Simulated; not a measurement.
# Mg8Sb8Sr4, r2SCAN: a self-consistent calculation at fixed positions

Program: an electronic-structure code (development build), plane waves with its own PAW datasets. The cell is strained, with displaced atoms. It was generated, and needn't be a real material.

## Input

Lengths are in Å, energies in eV and positions fractional. Keys for the starting density, mixing and convergence are left out.

```yaml
crystal:
  lattice:
    - [4.671283, -0.143282, -7.802237]
    - [-4.442617, 8.072999, 0.286224]
    - [4.653543, 0.397081, 7.791588]
  atoms:
    - { symbol: Mg, position: [0.342558, 0.292224, 0.959283] }
    - { symbol: Mg, position: [0.358277, 0.851718, 0.00457] }
    - { symbol: Mg, position: [0.851855, 0.339194, 0.516885] }
    - { symbol: Mg, position: [0.878202, 0.863137, 0.491783] }
    - { symbol: Mg, position: [0.176692, 0.183257, 0.506674] }
    - { symbol: Mg, position: [0.113661, 0.657251, 0.465232] }
    - { symbol: Mg, position: [0.659615, 0.141813, 0.002086] }
    - { symbol: Mg, position: [0.654861, 0.665221, 0.996] }
    - { symbol: Sb, position: [0.04874, 0.321563, 0.308981] }
    - { symbol: Sb, position: [0.057948, 0.807278, 0.286387] }
    - { symbol: Sb, position: [0.539978, 0.317452, 0.81257] }
    - { symbol: Sb, position: [0.56126, 0.845713, 0.7788] }
    - { symbol: Sb, position: [0.499609, 0.186743, 0.198421] }
    - { symbol: Sb, position: [0.443176, 0.664243, 0.183125] }
    - { symbol: Sb, position: [0.930249, 0.154783, 0.658556] }
    - { symbol: Sb, position: [0.993518, 0.660664, 0.715771] }
    - { symbol: Sr, position: [0.018668, 0.020566, 0.011856] }
    - { symbol: Sr, position: [0.013521, 0.523926, 0.982279] }
    - { symbol: Sr, position: [0.541895, 0.001733, 0.530498] }
    - { symbol: Sr, position: [0.485603, 0.508827, 0.491012] }
kpoints:
  mp_grid: { grid: [3, 3, 3], shift: [0.0, 0.5, 0.0] }
magnetization:
  spin_polarized: false
scf:
  occupations: { method: fermi_dirac }
  lower_state_search: "off"
hamiltonian:
  pseudopotentials: { kind: paw }
  xc: r2scan
basis:
  ecutwfc: 500
```

## Result

- Free energy: -81637.6502 eV per cell, -4081.8825 eV per atom (its zero depends on the PAW datasets)
- Energy extrapolated to zero smearing: -81637.6498 eV per cell
- Valence electrons: 240
- k-points at the start of the run: 14
- Spin: not polarised

Electrons near each atom are the smooth valence density's integral over a sphere (radii in Å: Mg 1.40, Sb 1.40, Sr 1.40). The spheres may overlap, only waves up to 11 Å⁻¹ are summed, and the values aren't ionic charges.

| Atom | Electrons |
|---|---|
| Mg 1 | 8.97 |
| Mg 2 | 8.95 |
| Mg 3 | 9.13 |
| Mg 4 | 8.82 |
| Mg 5 | 9.00 |
| Mg 6 | 9.10 |
| Mg 7 | 9.00 |
| Mg 8 | 8.79 |
| Sb 9 | 13.37 |
| Sb 10 | 13.39 |
| Sb 11 | 13.34 |
| Sb 12 | 13.36 |
| Sb 13 | 13.36 |
| Sb 14 | 13.28 |
| Sb 15 | 13.46 |
| Sb 16 | 13.35 |
| Sr 17 | 7.99 |
| Sr 18 | 8.08 |
| Sr 19 | 8.11 |
| Sr 20 | 8.00 |

Long-wave Fourier components of the smooth valence density, as the integral over the cell of the density times exp(-iG·r), in electrons:

| h k l | d, Å | Re | Im |
|---|---|---|---|
| 0 1 0 | 8.176 | 3.73 | -3.00 |
| 1 0 -1 | 7.783 | -17.9 | 1.62 |
| 0 0 1 | 7.410 | -0.67 | 1.85 |
| 1 0 0 | 7.226 | 1.80 | 0.81 |
| 1 -1 0 | 7.163 | -9.91 | 2.06 |
| 0 1 -1 | 6.948 | -2.55 | 0.29 |
| 1 -1 -1 | 5.842 | 0.17 | -8.90 |
| 1 1 -1 | 5.453 | -0.99 | 9.44 |
| 0 1 1 | 4.682 | 4.16 | 7.28 |
| 1 -1 1 | 4.657 | -1.66 | -9.04 |
| 1 1 0 | 4.530 | -0.49 | 13.1 |
| 1 -2 0 | 4.484 | 0.40 | 12.9 |
| 1 0 -2 | 4.460 | -4.22 | -1.83 |
| 2 -1 -1 | 4.416 | 1.44 | 18.5 |

This state isn't known to be the ground state.
